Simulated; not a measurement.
# TmBiAu, r2SCAN: a self-consistent calculation at fixed positions

Program: an electronic-structure code (development build), plane waves with its own PAW datasets. The cell is a known structure type with other elements put in, then strained and with its atoms displaced. It was generated, and needn't be a real material.

## Input

Lengths are in Å, energies in eV and positions fractional. Keys for the starting density, mixing and convergence are left out.

```yaml
crystal:
  lattice:
    - [0.005927, 3.327769, 3.299628]
    - [3.383841, -0.04751, 3.353065]
    - [3.423166, 3.420531, -0.086835]
  atoms:
    - { symbol: Tm, position: [0.302175, 0.186463, 0.233653] }
    - { symbol: Bi, position: [0.561566, 0.505544, 0.494128] }
    - { symbol: Au, position: [0.009863, 0.032874, 0.013343] }
kpoints:
  mp_grid: { grid: [5, 5, 5], shift: [0.5, 0.0, 0.0] }
magnetization:
  spin_polarized: false
scf:
  occupations: { method: fermi_dirac }
  lower_state_search: standard
hamiltonian:
  pseudopotentials: { kind: paw }
  xc: r2scan
basis:
  ecutwfc: 500
```

## Result

- Free energy: -38496.8937 eV per cell, -12832.2979 eV per atom (its zero depends on the PAW datasets)
- Energy extrapolated to zero smearing: -38496.7351 eV per cell
- Valence electrons: 57
- k-points at the start of the run: 63
- Spin: not polarised

Electrons near each atom are the smooth valence density's integral over a sphere (radii in Å: Tm 1.40, Bi 1.40, Au 1.40). The spheres may overlap, only waves up to 11 Å⁻¹ are summed, and the values aren't ionic charges.

| Atom | Electrons |
|---|---|
| Tm 1 | 21.16 |
| Bi 2 | 13.05 |
| Au 3 | 17.93 |

Long-wave Fourier components of the smooth valence density, as its integral over the cell times exp(-iG·r), in electrons:

| h k l | d, Å | Re | Im |
|---|---|---|---|
| 0 0 1 | 3.998 | 5.93 | -19.6 |
| 0 1 0 | 3.937 | 10.8 | -19.1 |
| 1 1 1 | 3.863 | 0.84 | 16.4 |
| 1 0 0 | 3.854 | -0.90 | -14.0 |
| 0 1 1 | 3.400 | 6.61 | -11.9 |
| 1 0 1 | 3.396 | 4.81 | -1.19 |
| 1 1 0 | 3.368 | 3.80 | -8.29 |
| 0 1 -1 | 2.442 | 28.6 | 2.45 |
| 1 1 2 | 2.418 | 27.3 | -2.27 |
| 1 0 -1 | 2.404 | 27.0 | -7.92 |
| 1 -1 0 | 2.387 | 24.7 | -9.69 |
| 1 2 1 | 2.381 | 24.5 | 0.10 |
| 2 1 1 | 2.343 | 25.5 | -9.66 |
| 1 0 2 | 2.079 | 4.38 | 11.7 |

This state isn't known to be the ground state.
